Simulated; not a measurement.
# Ga6La, LDA: a self-consistent calculation at fixed positions

Program: an electronic-structure code (development build), plane waves with its own PAW datasets. The cell is a known structure type with other elements put in, at an estimated volume. It was generated, and needn't be a real material.

## Input

Lengths are in Å, energies in eV and positions fractional. Keys for the starting density, mixing and convergence are left out.

```yaml
crystal:
  lattice:
    - [5.388277, 0.0, 0.0]
    - [0.0, 5.388277, 0.0]
    - [0.0, 0.0, 5.388277]
  atoms:
    - { symbol: Ga, position: [0.207, 0.5, 0.5] }
    - { symbol: Ga, position: [0.5, 0.207, 0.5] }
    - { symbol: Ga, position: [0.793, 0.5, 0.5] }
    - { symbol: Ga, position: [0.5, 0.793, 0.5] }
    - { symbol: Ga, position: [0.5, 0.5, 0.207] }
    - { symbol: Ga, position: [0.5, 0.5, 0.793] }
    - { symbol: La, position: [0.0, 0.0, 0.0] }
kpoints:
  mp_grid: { grid: [4, 4, 4], shift: [0.5, 0.5, 0.5] }
magnetization:
  spin_polarized: false
scf:
  occupations: { method: fermi_dirac }
  lower_state_search: "off"
hamiltonian:
  pseudopotentials: { kind: paw }
  xc: lda
basis:
  ecutwfc: 420
```

## Result

- Free energy: -28313.6152 eV per cell, -4044.8022 eV per atom (its zero depends on the PAW datasets)
- Energy extrapolated to zero smearing: -28313.5570 eV per cell
- Valence electrons: 89
- k-points at the start of the run: 4
- Spin: not polarised

Electrons near each atom are the smooth valence density's integral over a sphere (radii in Å: Ga 1.40, La 1.40). The spheres may overlap, only waves up to 11 Å⁻¹ are summed, and the values aren't ionic charges.

| Atom | Electrons |
|---|---|
| Ga 1 | 12.91 |
| Ga 2 | 12.91 |
| Ga 3 | 12.91 |
| Ga 4 | 12.91 |
| Ga 5 | 12.91 |
| Ga 6 | 12.91 |
| La 7 | 7.94 |

Long-wave Fourier components of the smooth valence density, as its integral over the cell times exp(-iG·r), in electrons:

| h k l | d, Å | Re | Im |
|---|---|---|---|
| 0 0 1 | 5.388 | -32.1 | 0.00 |
| 0 1 0 | 5.388 | -32.1 | 0.00 |
| 1 0 0 | 5.388 | -32.1 | 0.00 |
| 0 1 1 | 3.810 | 15.0 | 0.00 |
| 0 1 -1 | 3.810 | 15.0 | 0.00 |
| 1 0 1 | 3.810 | 15.0 | 0.00 |
| 1 0 -1 | 3.810 | 15.0 | 0.00 |
| 1 1 0 | 3.810 | 15.0 | 0.00 |
| 1 -1 0 | 3.810 | 15.0 | 0.00 |
| 1 1 1 | 3.111 | 19.1 | 0.00 |
| 1 1 -1 | 3.111 | 19.1 | 0.00 |
| 1 -1 1 | 3.111 | 19.1 | 0.00 |
| 1 -1 -1 | 3.111 | 19.1 | 0.00 |
| 0 0 2 | 2.694 | 22.9 | 0.00 |

This state isn't known to be the ground state.
